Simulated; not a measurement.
# Ga2Pt2Mn2, PBEsol: a self-consistent calculation at fixed positions

Program: an electronic-structure code (development build), plane waves with its own PAW datasets. The cell matches entry 1523336 of the Crystallography Open Database, at 1.048 times its volume per atom.

## Input

Lengths are in Å, energies in eV and positions fractional. Keys for the starting density, mixing and convergence are left out.

```yaml
crystal:
  lattice:
    - [4.395752, 0.0, 0.0]
    - [-2.197876, 3.806835, 0.0]
    - [0.0, 0.0, 5.663289]
  atoms:
    - { symbol: Ga, position: [0.3333, 0.6667, 0.75] }
    - { symbol: Ga, position: [0.6666, 0.3333, 0.25] }
    - { symbol: Pt, position: [0.3333, 0.6667, 0.25] }
    - { symbol: Pt, position: [0.6666, 0.3333, 0.75] }
    - { symbol: Mn, position: [0.0, 0.0, 0.0] }
    - { symbol: Mn, position: [0.0, 0.0, 0.5] }
kpoints:
  mp_grid: { grid: [5, 5, 3], shift: [0.0, 0.0, 0.0] }
magnetization:
  spin_polarized: false
scf:
  occupations: { method: gaussian, width: 0.1069 }
  lower_state_search: "off"
hamiltonian:
  pseudopotentials: { kind: paw }
  xc: pbesol
basis:
  ecutwfc: 420
```

## Result

- Free energy: -39990.9102 eV per cell, -6665.1517 eV per atom (its zero depends on the PAW datasets)
- Energy extrapolated to zero smearing: -39990.8577 eV per cell
- Valence electrons: 92
- k-points at the start of the run: 18
- Spin: not polarised

Electrons near each atom are the smooth valence density's integral over a sphere (radii in Å: Ga 1.40, Pt 1.40, Mn 1.40). The spheres may overlap, only waves up to 11 Å⁻¹ are summed, and the values aren't ionic charges.

| Atom | Electrons |
|---|---|
| Ga 1 | 12.25 |
| Ga 2 | 12.25 |
| Pt 3 | 16.98 |
| Pt 4 | 16.98 |
| Mn 5 | 14.14 |
| Mn 6 | 14.14 |

Long-wave Fourier components of the smooth valence density, as its integral over the cell times exp(-iG·r), in electrons:

| h k l | d, Å | Re | Im |
|---|---|---|---|
| 0 1 0 | 3.807 | 0.36 | 0.00 |
| 1 0 0 | 3.807 | 0.35 | -0.01 |
| 1 -1 0 | 3.807 | 0.35 | -0.01 |
| 0 1 1 | 3.159 | 3.53 | 0.00 |
| 0 1 -1 | 3.159 | -3.53 | 0.00 |
| 1 0 1 | 3.159 | -3.53 | 0.00 |
| 1 0 -1 | 3.159 | 3.53 | 0.00 |
| 1 -1 1 | 3.159 | 3.53 | 0.00 |
| 1 -1 -1 | 3.159 | -3.53 | 0.00 |
| 0 0 2 | 2.832 | -18.1 | 0.00 |
| 0 1 2 | 2.272 | 32.2 | 0.00 |
| 0 1 -2 | 2.272 | 32.2 | 0.00 |
| 1 0 2 | 2.272 | 32.2 | 0.00 |
| 1 0 -2 | 2.272 | 32.2 | 0.00 |

This state isn't known to be the ground state.
